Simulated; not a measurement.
# CuNiS2, a composed functional: a self-consistent calculation at fixed positions

Program: an electronic-structure code (development build), plane waves with its own PAW datasets. The cell is a known structure type with other elements put in, at an estimated volume. It was generated, and needn't be a real material.

## Input

Lengths are in Å, energies in eV and positions fractional. Keys for the starting density, mixing and convergence are left out.

```yaml
crystal:
  lattice:
    - [3.337508, 0.0, 0.0]
    - [-1.668754, 2.890367, 0.0]
    - [0.0, 0.0, 6.522444]
  atoms:
    - { symbol: Cu, position: [0.3333, 0.6667, 0.545], spin: 1.0 }
    - { symbol: Ni, position: [0.0, 0.0, 0.0], spin: 2.0 }
    - { symbol: S, position: [0.3333, 0.6667, 0.186] }
    - { symbol: S, position: [0.6667, 0.3333, 0.814] }
kpoints:
  mp_grid: { grid: [6, 6, 3], shift: [0, 0, 0] }
magnetization:
  spin_polarized: true
scf:
  occupations: { method: fermi_dirac }
hamiltonian:
  pseudopotentials: { kind: paw }
  xc:
    exchange: pbe
    correlation: pbe
    exx: { coeff: 0.274, omega: 0.138 }
basis:
  ecutwfc: 420
```

## Result

- Free energy: -14267.9170 eV per cell, -3566.9793 eV per atom (its zero depends on the PAW datasets)
- Energy extrapolated to zero smearing: -14267.8978 eV per cell
- Valence electrons: 49
- k-points at the start of the run: 34
- Spin: collinear
- Total spin moment of the cell: about 1.0 μB

Electrons near each atom are the smooth valence density's integral over a sphere (radii in Å: Cu 1.40, Ni 1.38, S 1.32). The spheres may overlap, only waves up to 11 Å⁻¹ are summed, and the values aren't ionic charges. The spin moments are the program's own, from other spheres that don't overlap.

| Atom | Electrons | Spin moment, μB |
|---|---|---|
| Cu 1 | 18.25 | -0.04 |
| Ni 2 | 18.08 | 1.15 |
| S 3 | 5.44 | -0.08 |
| S 4 | 5.50 | -0.05 |

Long-wave Fourier components of the smooth valence density, as its integral over the cell times exp(-iG·r), in electrons:

| h k l | d, Å | Re | Im |
|---|---|---|---|
| 0 0 1 | 6.522 | 3.62 | 4.94 |
| 0 0 2 | 3.261 | 22.7 | -8.07 |
| 0 1 0 | 2.890 | 3.68 | 12.4 |
| 1 0 0 | 2.890 | 3.68 | -12.4 |
| 1 -1 0 | 2.890 | 3.67 | 12.4 |
| 0 1 1 | 2.643 | 18.4 | -13.4 |
| 0 1 -1 | 2.643 | 18.6 | -9.51 |
| 1 0 1 | 2.643 | 18.6 | 9.51 |
| 1 0 -1 | 2.643 | 18.4 | 13.4 |
| 1 -1 1 | 2.643 | 18.4 | -13.4 |
| 1 -1 -1 | 2.643 | 18.6 | -9.51 |
| 0 0 3 | 2.174 | 0.95 | 9.10 |
| 0 1 2 | 2.163 | 13.7 | 12.2 |
| 0 1 -2 | 2.163 | -0.35 | 5.68 |

This state isn't known to be the ground state.
